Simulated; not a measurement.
# AuCoO2, PBE +U: a self-consistent calculation at fixed positions

Program: an electronic-structure code (development build), plane waves with its own PAW datasets. The cell is a known structure type with other elements put in, then strained and with its atoms displaced. It was generated, and needn't be a real material.

## Input

Lengths are in Å, energies in eV and positions fractional. Keys for the starting density, mixing and convergence are left out.

```yaml
crystal:
  lattice:
    - [1.53988, 2.653487, 0.006607]
    - [-1.464898, 2.610196, -0.012356]
    - [0.014731, -1.761515, 6.386247]
  atoms:
    - { symbol: Au, position: [0.924384, 0.032371, 0.008814] }
    - { symbol: Co, position: [0.455222, 0.52403, 0.530159] }
    - { symbol: O, position: [0.186769, 0.03418, 0.280341] }
    - { symbol: O, position: [0.784072, 0.880908, 0.664245] }
kpoints:
  mp_grid: { grid: [7, 7, 3], shift: [0.5, 0.0, 0.0] }
magnetization:
  spin_polarized: true
scf:
  occupations: { method: fermi_dirac }
hamiltonian:
  pseudopotentials: { kind: paw }
  xc: pbe
  hubbard:
    projectors: all-electron-ortho-atomic
    sites: [{ species: Co, l: d, u_eff: 2.34 }]
basis:
  ecutwfc: 420
```

## Result

- Free energy: -19405.0000 eV per cell, -4851.2500 eV per atom (its zero depends on the PAW datasets)
- Energy extrapolated to zero smearing: -19404.9588 eV per cell
- Valence electrons: 48
- k-points at the start of the run: 74
- Spin: collinear
- Total spin moment of the cell: about 2.4 μB

Electrons near each atom are the smooth valence density's integral over a sphere (radii in Å: Au 1.40, Co 1.39, O 0.95). The spheres may overlap, only waves up to 11 Å⁻¹ are summed, and the values aren't ionic charges. The spin moments are the program's own, from other spheres that don't overlap.

| Atom | Electrons | Spin moment, μB |
|---|---|---|
| Au 1 | 18.12 | -0.07 |
| Co 2 | 16.80 | 2.15 |
| O 3 | 5.68 | -0.10 |
| O 4 | 5.72 | 0.10 |

Eigenvalues of the Hubbard occupation matrices (spin up; spin down):

- Co 2 3d: 0.88 0.98 0.99 0.99 1.00; 0.09 0.17 0.24 0.96 0.97

Long-wave Fourier components of the smooth valence density, as its integral over the cell times exp(-iG·r), in electrons:

| h k l | d, Å | Re | Im |
|---|---|---|---|
| 0 0 1 | 6.384 | -2.48 | 1.29 |
| 0 0 2 | 3.192 | 17.7 | -8.42 |
| 1 0 0 | 2.620 | 0.32 | 1.69 |
| 1 1 -1 | 2.607 | 6.30 | 1.02 |
| 0 1 0 | 2.550 | 5.07 | 1.59 |
| 1 0 -1 | 2.540 | 24.6 | 9.53 |
| 1 1 0 | 2.535 | 19.3 | 3.65 |
| 0 1 -1 | 2.496 | 21.6 | -0.93 |
| 1 0 1 | 2.322 | 11.9 | 2.70 |
| 1 1 -2 | 2.308 | 13.7 | 8.41 |
| 0 1 1 | 2.258 | 13.4 | -7.91 |
| 1 1 1 | 2.166 | -7.22 | -0.57 |
| 1 0 -2 | 2.165 | -6.90 | -0.42 |
| 0 1 -2 | 2.150 | -8.31 | -2.51 |

This state isn't known to be the ground state.
